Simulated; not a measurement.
# Os2Si2Hf, HSE06: a self-consistent calculation at fixed positions

Program: an electronic-structure code (development build), plane waves with its own PAW datasets. The cell is a known structure type with other elements put in, then strained and with its atoms displaced. It was generated, and needn't be a real material.

## Input

Lengths are in Å, energies in eV and positions fractional. Keys for the starting density, mixing and convergence are left out.

```yaml
crystal:
  lattice:
    - [-0.015431, 3.885127, -0.006566]
    - [3.841138, -0.015431, -0.0478]
    - [1.97452, 1.943319, -4.988713]
  atoms:
    - { symbol: Os, position: [0.7912, 0.281893, 0.502649] }
    - { symbol: Os, position: [0.321464, 0.757671, 0.452597] }
    - { symbol: Si, position: [0.410339, 0.376329, 0.268081] }
    - { symbol: Si, position: [0.631781, 0.629512, 0.74152] }
    - { symbol: Hf, position: [0.009198, 0.983531, 0.009596] }
kpoints:
  mp_grid: { grid: [3, 3, 2], shift: [0, 0, 0] }
magnetization:
  spin_polarized: false
scf:
  occupations: { method: fermi_dirac }
hamiltonian:
  pseudopotentials: { kind: paw }
  xc: hse06
basis:
  ecutwfc: 420
```

## Result

The hybrid ran on the mesh above. Its free energy and density were then corrected to a 5×5×4 mesh, by adding the change that a PBE run showed between the two meshes.

- Free energy: -39767.0667 eV per cell, -7953.4133 eV per atom (its zero depends on the PAW datasets)
- Valence electrons: 66
- k-points at the start of the run: 10
- Spin: not polarised

Electrons near each atom are the smooth valence density's integral over a sphere (radii in Å: Os 1.40, Si 1.40, Hf 1.40). The spheres may overlap, only waves up to 11 Å⁻¹ are summed, and the values aren't ionic charges.

| Atom | Electrons |
|---|---|
| Os 1 | 15.69 |
| Os 2 | 15.79 |
| Si 3 | 5.25 |
| Si 4 | 4.46 |
| Hf 5 | 23.76 |

Long-wave Fourier components of the smooth valence density, as its integral over the cell times exp(-iG·r), in electrons:

| h k l | d, Å | Re | Im |
|---|---|---|---|
| 0 0 1 | 4.960 | -3.88 | -4.93 |
| 1 0 1 | 3.622 | 15.9 | -1.63 |
| 1 0 0 | 3.613 | 14.7 | -0.03 |
| 0 1 1 | 3.612 | 22.1 | 1.05 |
| 0 1 0 | 3.552 | 15.1 | 2.23 |
| 1 -1 0 | 2.742 | 1.76 | 0.96 |
| 1 1 1 | 2.720 | 2.35 | 4.92 |
| 0 1 2 | 2.537 | 10.6 | -1.26 |
| 1 0 2 | 2.523 | 19.3 | -3.16 |
| 1 0 -1 | 2.514 | 19.3 | -1.83 |
| 0 0 2 | 2.480 | 26.9 | 2.11 |
| 0 1 -1 | 2.476 | 14.5 | 2.77 |
| 1 -1 -1 | 2.416 | 26.8 | -6.25 |
| 1 1 2 | 2.406 | 27.2 | -3.63 |

This state isn't known to be the ground state.
